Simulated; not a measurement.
# Ti2O4, r2SCAN: a self-consistent calculation at fixed positions

Program: an electronic-structure code (development build), plane waves with its own PAW datasets. The cell is strained, with displaced atoms. It was generated, and needn't be a real material.

## Input

Lengths are in Å, energies in eV and positions fractional. Keys for the starting density, mixing and convergence are left out.

```yaml
crystal:
  lattice:
    - [-1.89126521, 1.90742541, 4.76100924]
    - [1.90452262, -1.8773865, 4.75433899]
    - [1.86932308, 1.85544438, -4.74906948]
  atoms:
    - { symbol: Ti, position: [0.00267504, 0.00529016, 0.00437568], spin: 1.0 }
    - { symbol: Ti, position: [0.73858014, 0.25004123, 0.48991117], spin: 1.0 }
    - { symbol: O, position: [0.17806537, 0.18626914, 0.0071426] }
    - { symbol: O, position: [0.92583342, 0.42759259, 0.49951262] }
    - { symbol: O, position: [0.57662659, 0.07354258, 0.50656542] }
    - { symbol: O, position: [0.82162174, 0.82586474, 0.99772419] }
kpoints:
  mp_grid: { grid: [5, 5, 7], shift: [0.0, 0.5, 0.0] }
magnetization:
  spin_polarized: true
scf:
  occupations: { method: gaussian, width: 0.0292 }
hamiltonian:
  pseudopotentials: { kind: paw }
  xc: r2scan
basis:
  ecutwfc: 500
```

## Result

- Free energy: -7287.8795 eV per cell, -1214.6466 eV per atom (its zero depends on the PAW datasets)
- Energy extrapolated to zero smearing: -7287.8795 eV per cell
- Valence electrons: 48
- k-points at the start of the run: 88
- Spin: collinear, with every site's spin moment under 0.01 μB

Electrons near each atom are the smooth valence density's integral over a sphere (radii in Å: Ti 1.40, O 0.95). The spheres may overlap, only waves up to 11 Å⁻¹ are summed, and the values aren't ionic charges.

| Atom | Electrons |
|---|---|
| Ti 1 | 13.07 |
| Ti 2 | 13.01 |
| O 3 | 5.96 |
| O 4 | 5.94 |
| O 5 | 5.96 |
| O 6 | 5.95 |

Long-wave Fourier components of the smooth valence density, as its integral over the cell times exp(-iG·r), in electrons:

| h k l | d, Å | Re | Im |
|---|---|---|---|
| 1 1 -1 | 4.758 | 0.08 | -0.08 |
| 0 1 0 | 3.511 | 12.1 | -12.8 |
| 1 0 0 | 3.507 | 11.7 | 12.3 |
| 1 0 -1 | 3.504 | 12.6 | -12.1 |
| 0 1 -1 | 3.491 | 12.8 | 11.9 |
| 0 0 1 | 2.649 | 0.01 | -0.57 |
| 2 1 -1 | 2.433 | -1.19 | 1.64 |
| 1 2 -1 | 2.431 | -1.66 | -1.55 |
| 2 1 -2 | 2.425 | -1.67 | -1.68 |
| 1 2 -2 | 2.417 | -2.18 | 1.79 |
| 2 2 -2 | 2.379 | 7.65 | -0.11 |
| 2 0 -1 | 2.338 | 2.58 | 0.34 |
| 0 2 -1 | 2.333 | 2.29 | -0.37 |
| 1 1 0 | 2.321 | 2.38 | 0.35 |

This state isn't known to be the ground state.
